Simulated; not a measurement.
# Er2BaNiO4, a composed functional: a self-consistent calculation at fixed positions

Program: an electronic-structure code (development build), plane waves with its own PAW datasets. The cell is a crystal's, with a point defect. It was generated, and needn't be a real material.

## Input

Lengths are in Å, energies in eV and positions fractional. Keys for the starting density, mixing and convergence are left out.

```yaml
crystal:
  lattice:
    - [-0.029251, 5.801454, 0.028795]
    - [3.809798, -0.019129, 0.019381]
    - [1.861111, 2.862829, -5.624867]
  atoms:
    - { symbol: Er, position: [0.203803, 0.196269, 0.588967] }
    - { symbol: Er, position: [0.798859, 0.786059, 0.404798] }
    - { symbol: Ba, position: [0.500856, 0.98269, 0.010869] }
    - { symbol: Ni, position: [0.009524, 0.494767, 0.002476] }
    - { symbol: O, position: [0.395712, 0.637839, 0.705819] }
    - { symbol: O, position: [0.910296, 0.65839, 0.708184] }
    - { symbol: O, position: [0.084757, 0.351123, 0.303864] }
    - { symbol: O, position: [0.992264, 0.988887, 0.008194] }
kpoints:
  mp_grid: { grid: [4, 5, 3], shift: [0.0, 0.0, 0.0] }
magnetization:
  spin_polarized: false
scf:
  occupations: { method: tetrahedron }
  lower_state_search: "off"
hamiltonian:
  pseudopotentials: { kind: paw }
  xc: { exchange: { rpbe: 0.11, pbe: 0.89 }, correlation: vwn5 }
basis:
  ecutwfc: 420
```

## Result

- Free energy: -38530.5851 eV per cell, -4816.3231 eV per atom (its zero depends on the PAW datasets)
- Valence electrons: 96
- k-points at the start of the run: 31
- Spin: not polarised

Electrons near each atom are the smooth valence density's integral over a sphere (radii in Å: Er 1.40, Ba 1.40, Ni 1.38, O 0.95). The spheres may overlap, only waves up to 11 Å⁻¹ are summed, and the values aren't ionic charges.

| Atom | Electrons |
|---|---|
| Er 1 | 20.12 |
| Er 2 | 20.18 |
| Ba 3 | 7.38 |
| Ni 4 | 17.96 |
| O 5 | 5.66 |
| O 6 | 5.67 |
| O 7 | 5.69 |
| O 8 | 5.77 |

Long-wave Fourier components of the smooth valence density, as its integral over the cell times exp(-iG·r), in electrons:

| h k l | d, Å | Re | Im |
|---|---|---|---|
| 0 0 1 | 5.649 | -7.73 | 3.96 |
| 1 0 0 | 5.182 | 31.2 | -3.93 |
| 1 0 1 | 5.139 | 21.5 | -3.79 |
| 0 1 0 | 3.621 | -5.11 | 4.93 |
| 0 1 1 | 3.599 | -4.66 | -3.07 |
| 1 -1 0 | 3.199 | 17.1 | 4.37 |
| 1 0 -1 | 3.173 | -7.98 | 4.97 |
| 1 1 1 | 3.170 | 15.8 | 7.52 |
| 1 0 2 | 3.144 | -10.2 | 2.88 |
| 2 0 1 | 2.901 | 36.0 | -1.64 |
| 0 0 2 | 2.824 | 20.9 | -2.75 |
| 1 -1 1 | 2.788 | -31.1 | 1.78 |
| 1 1 0 | 2.781 | -38.7 | -1.43 |
| 1 -1 -1 | 2.780 | -38.6 | 1.01 |

This state isn't known to be the ground state.
